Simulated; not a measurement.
# Sr8F15, r2SCAN: a self-consistent calculation at fixed positions

Program: an electronic-structure code (development build), plane waves with its own PAW datasets. The cell is a crystal's, with a point defect. It was generated, and needn't be a real material.

## Input

Lengths are in Å, energies in eV and positions fractional. Keys for the starting density, mixing and convergence are left out.

```yaml
crystal:
  lattice:
    - [0.0, 5.76580985, 5.76580985]
    - [5.76580985, 0.0, 5.76580985]
    - [5.76580985, 5.76580985, 0.0]
  atoms:
    - { symbol: Sr, position: [0.0, 0.0, 0.0], spin: 0.25 }
    - { symbol: Sr, position: [0.0, 0.0, 0.5], spin: 0.25 }
    - { symbol: Sr, position: [0.0, 0.5, 0.0], spin: 0.25 }
    - { symbol: Sr, position: [0.0, 0.5, 0.5] }
    - { symbol: Sr, position: [0.5, 0.0, 0.0], spin: 0.25 }
    - { symbol: Sr, position: [0.5, 0.0, 0.5] }
    - { symbol: Sr, position: [0.5, 0.5, 0.0] }
    - { symbol: Sr, position: [0.5, 0.5, 0.5] }
    - { symbol: F, position: [0.125, 0.125, 0.125] }
    - { symbol: F, position: [0.125, 0.125, 0.625] }
    - { symbol: F, position: [0.125, 0.625, 0.125] }
    - { symbol: F, position: [0.125, 0.625, 0.625] }
    - { symbol: F, position: [0.625, 0.125, 0.125] }
    - { symbol: F, position: [0.625, 0.125, 0.625] }
    - { symbol: F, position: [0.625, 0.625, 0.125] }
    - { symbol: F, position: [0.625, 0.625, 0.625] }
    - { symbol: F, position: [0.375, 0.375, 0.375] }
    - { symbol: F, position: [0.375, 0.375, 0.875] }
    - { symbol: F, position: [0.375, 0.875, 0.375] }
    - { symbol: F, position: [0.375, 0.875, 0.875] }
    - { symbol: F, position: [0.875, 0.375, 0.375] }
    - { symbol: F, position: [0.875, 0.375, 0.875] }
    - { symbol: F, position: [0.875, 0.875, 0.375] }
kpoints:
  mp_grid: { grid: [3, 3, 3], shift: [0.0, 0.0, 0.0] }
magnetization:
  spin_polarized: true
scf:
  occupations: { method: gaussian, width: 0.0745 }
hamiltonian:
  pseudopotentials: { kind: paw }
  xc: r2scan
basis:
  ecutwfc: 500
```

## Result

- Free energy: -40638.6015 eV per cell, -1766.8957 eV per atom (its zero depends on the PAW datasets)
- Energy extrapolated to zero smearing: -40638.6015 eV per cell
- Valence electrons: 185
- k-points at the start of the run: 4
- Spin: collinear
- Total spin moment of the cell: about 1.0 μB

Electrons near each atom are the smooth valence density's integral over a sphere (radii in Å: Sr 1.40, F 0.96). The spheres may overlap, only waves up to 11 Å⁻¹ are summed, and the values aren't ionic charges. The spin moments are the program's own, from other spheres that don't overlap.

| Atom | Electrons | Spin moment, μB |
|---|---|---|
| Sr 1 | 8.05 | 0.03 |
| Sr 2 | 8.05 | 0.03 |
| Sr 3 | 8.05 | 0.03 |
| Sr 4 | 8.05 | 0.00 |
| Sr 5 | 8.05 | 0.03 |
| Sr 6 | 8.05 | 0.00 |
| Sr 7 | 8.05 | 0.00 |
| Sr 8 | 8.05 | 0.00 |
| F 9 | 6.76 | 0.01 |
| F 10 | 6.76 | 0.01 |
| F 11 | 6.76 | 0.01 |
| F 12 | 6.76 | 0.01 |
| F 13 | 6.76 | 0.01 |
| F 14 | 6.76 | 0.01 |
| F 15 | 6.76 | 0.01 |
| F 16 | 6.76 | 0.00 |
| F 17 | 6.76 | 0.00 |
| F 18 | 6.76 | 0.00 |
| F 19 | 6.76 | 0.00 |
| F 20 | 6.76 | 0.00 |
| F 21 | 6.76 | 0.00 |
| F 22 | 6.76 | 0.00 |
| F 23 | 6.76 | 0.00 |

Long-wave Fourier components of the smooth valence density, as its integral over the cell times exp(-iG·r), in electrons:

| h k l | d, Å | Re | Im |
|---|---|---|---|
| 0 0 1 | 6.658 | -4.72 | -4.70 |
| 0 1 0 | 6.658 | -4.72 | -4.70 |
| 1 0 0 | 6.658 | -4.72 | -4.70 |
| 1 1 1 | 6.658 | 4.72 | -4.70 |
| 0 1 1 | 5.766 | 0.00 | -6.57 |
| 1 0 1 | 5.766 | 0.00 | -6.57 |
| 1 1 0 | 5.766 | 0.00 | -6.57 |
| 0 1 -1 | 4.077 | -6.13 | 0.00 |
| 1 0 -1 | 4.077 | -6.13 | 0.00 |
| 1 1 2 | 4.077 | 6.13 | 0.00 |
| 1 2 1 | 4.077 | 6.13 | 0.00 |
| 1 -1 0 | 4.077 | -6.13 | 0.00 |
| 2 1 1 | 4.077 | 6.13 | 0.00 |
| 0 1 2 | 3.477 | 4.11 | -4.14 |

This state isn't known to be the ground state.
